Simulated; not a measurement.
# HoS2Rb, r2SCAN: a self-consistent calculation at fixed positions

Program: an electronic-structure code (development build), plane waves with its own PAW datasets. The cell is strained, with displaced atoms. It was generated, and needn't be a real material.

## Input

Lengths are in Å, energies in eV and positions fractional. Keys for the starting density, mixing and convergence are left out.

```yaml
crystal:
  lattice:
    - [2.112542, 3.592775, -0.0144]
    - [-2.052832, 3.558301, -0.03004]
    - [0.009598, -2.432087, 7.853759]
  atoms:
    - { symbol: Ho, position: [0.528081, 0.505235, 0.496453] }
    - { symbol: S, position: [0.164847, 0.213467, 0.691568] }
    - { symbol: S, position: [0.775843, 0.845573, 0.317634] }
    - { symbol: Rb, position: [0.949834, 0.982553, 0.043946] }
kpoints:
  mp_grid: { grid: [5, 5, 3], shift: [0.5, 0.5, 0.5] }
magnetization:
  spin_polarized: false
scf:
  occupations: { method: gaussian, width: 0.0125 }
  lower_state_search: standard
hamiltonian:
  pseudopotentials: { kind: paw }
  xc: r2scan
basis:
  ecutwfc: 500
```

## Result

- Free energy: -16424.4545 eV per cell, -4106.1136 eV per atom (its zero depends on the PAW datasets)
- Energy extrapolated to zero smearing: -16424.4514 eV per cell
- Valence electrons: 42
- k-points at the start of the run: 38
- Spin: not polarised

Electrons near each atom are the smooth valence density's integral over a sphere (radii in Å: Ho 1.40, S 1.32, Rb 1.40). The spheres may overlap, only waves up to 11 Å⁻¹ are summed, and the values aren't ionic charges.

| Atom | Electrons |
|---|---|
| Ho 1 | 18.84 |
| S 2 | 5.32 |
| S 3 | 5.44 |
| Rb 4 | 7.49 |

Long-wave Fourier components of the smooth valence density, as the integral over the cell of the density times exp(-iG·r), in electrons:

| h k l | d, Å | Re | Im |
|---|---|---|---|
| 0 0 1 | 7.838 | -16.0 | -2.38 |
| 0 0 2 | 3.919 | 14.8 | -1.84 |
| 1 0 0 | 3.583 | -7.51 | 4.70 |
| 1 1 -1 | 3.541 | -13.1 | 6.56 |
| 0 1 0 | 3.526 | -7.06 | 0.54 |
| 1 0 -1 | 3.464 | 12.0 | -1.63 |
| 0 1 -1 | 3.431 | 12.6 | 2.10 |
| 1 1 0 | 3.409 | 14.0 | -1.04 |
| 1 0 1 | 3.086 | 22.0 | -1.27 |
| 1 1 -2 | 3.072 | 21.3 | 0.39 |
| 0 1 1 | 3.036 | 21.5 | -1.66 |
| 1 0 -2 | 2.871 | -8.17 | 6.39 |
| 0 1 -2 | 2.863 | -8.15 | 3.14 |
| 1 1 1 | 2.829 | -4.53 | 2.91 |

This state isn't known to be the ground state. Spin polarisation was switched off, and a magnetic state may lie much lower.
